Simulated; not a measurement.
# PtMnSb, a composed functional: a self-consistent calculation at fixed positions

Program: an electronic-structure code (development build), plane waves with its own PAW datasets. The cell is strained, with displaced atoms. It was generated, and needn't be a real material.

## Input

Lengths are in Å, energies in eV and positions fractional. Keys for the starting density, mixing and convergence are left out.

```yaml
crystal:
  lattice:
    - [0.022881, 3.115477, 3.024595]
    - [3.211304, -0.009664, 3.057141]
    - [3.151568, 3.088287, 0.050071]
  atoms:
    - { symbol: Pt, position: [0.22599, 0.281796, 0.257395], spin: 0.0 }
    - { symbol: Mn, position: [0.957652, 0.042757, 0.008682], spin: 4.5 }
    - { symbol: Sb, position: [0.543233, 0.48758, 0.468509], spin: 0.0 }
kpoints:
  mp_grid: { grid: [3, 3, 3], shift: [0, 0, 0] }
magnetization:
  spin_polarized: true
scf:
  occupations: { method: gaussian, width: 0.0167 }
hamiltonian:
  pseudopotentials: { kind: paw }
  xc:
    exchange: hjs_pbesol
    correlation: pbesol
    exx: { coeff: 0.331, omega: 0.24 }
basis:
  ecutwfc: 420
```

## Result

The hybrid ran on the mesh above. Its free energy and density were then corrected to a 5×5×5 mesh, by adding the change that a PBEsol run showed between the two meshes.

- Free energy: -22756.3999 eV per cell, -7585.4666 eV per atom (its zero depends on the PAW datasets)
- Valence electrons: 48
- k-points at the start of the run: 14
- Spin: collinear
- Total spin moment of the cell: about 4.5 μB

Electrons near each atom are the smooth valence density's integral over a sphere (radii in Å: Pt 1.40, Mn 1.40, Sb 1.40). The spheres may overlap, only waves up to 11 Å⁻¹ are summed, and the values aren't ionic charges. The spin moments are the program's own, from other spheres that don't overlap.

| Atom | Electrons | Spin moment, μB |
|---|---|---|
| Pt 1 | 17.35 | 0.13 |
| Mn 2 | 14.10 | 4.34 |
| Sb 3 | 13.31 | -0.04 |

Long-wave Fourier components of the smooth valence density, as its integral over the cell times exp(-iG·r), in electrons:

| h k l | d, Å | Re | Im |
|---|---|---|---|
| 0 1 0 | 3.613 | -1.68 | -16.2 |
| 1 1 1 | 3.599 | 2.41 | 11.9 |
| 1 0 0 | 3.563 | 3.12 | -6.71 |
| 0 0 1 | 3.522 | 0.84 | -15.0 |
| 0 1 1 | 3.169 | 7.87 | 1.93 |
| 1 0 1 | 3.107 | 8.17 | 0.38 |
| 1 1 0 | 3.015 | 8.12 | -1.20 |
| 1 -1 0 | 2.232 | 20.5 | 4.62 |
| 1 2 1 | 2.214 | 21.6 | -4.29 |
| 1 1 2 | 2.205 | 22.0 | -0.66 |
| 2 1 1 | 2.170 | 21.3 | 0.42 |
| 0 1 -1 | 2.157 | 21.4 | -3.59 |
| 1 0 -1 | 2.156 | 20.3 | 1.10 |
| 0 2 1 | 1.918 | 3.33 | -0.76 |

This state isn't known to be the ground state.
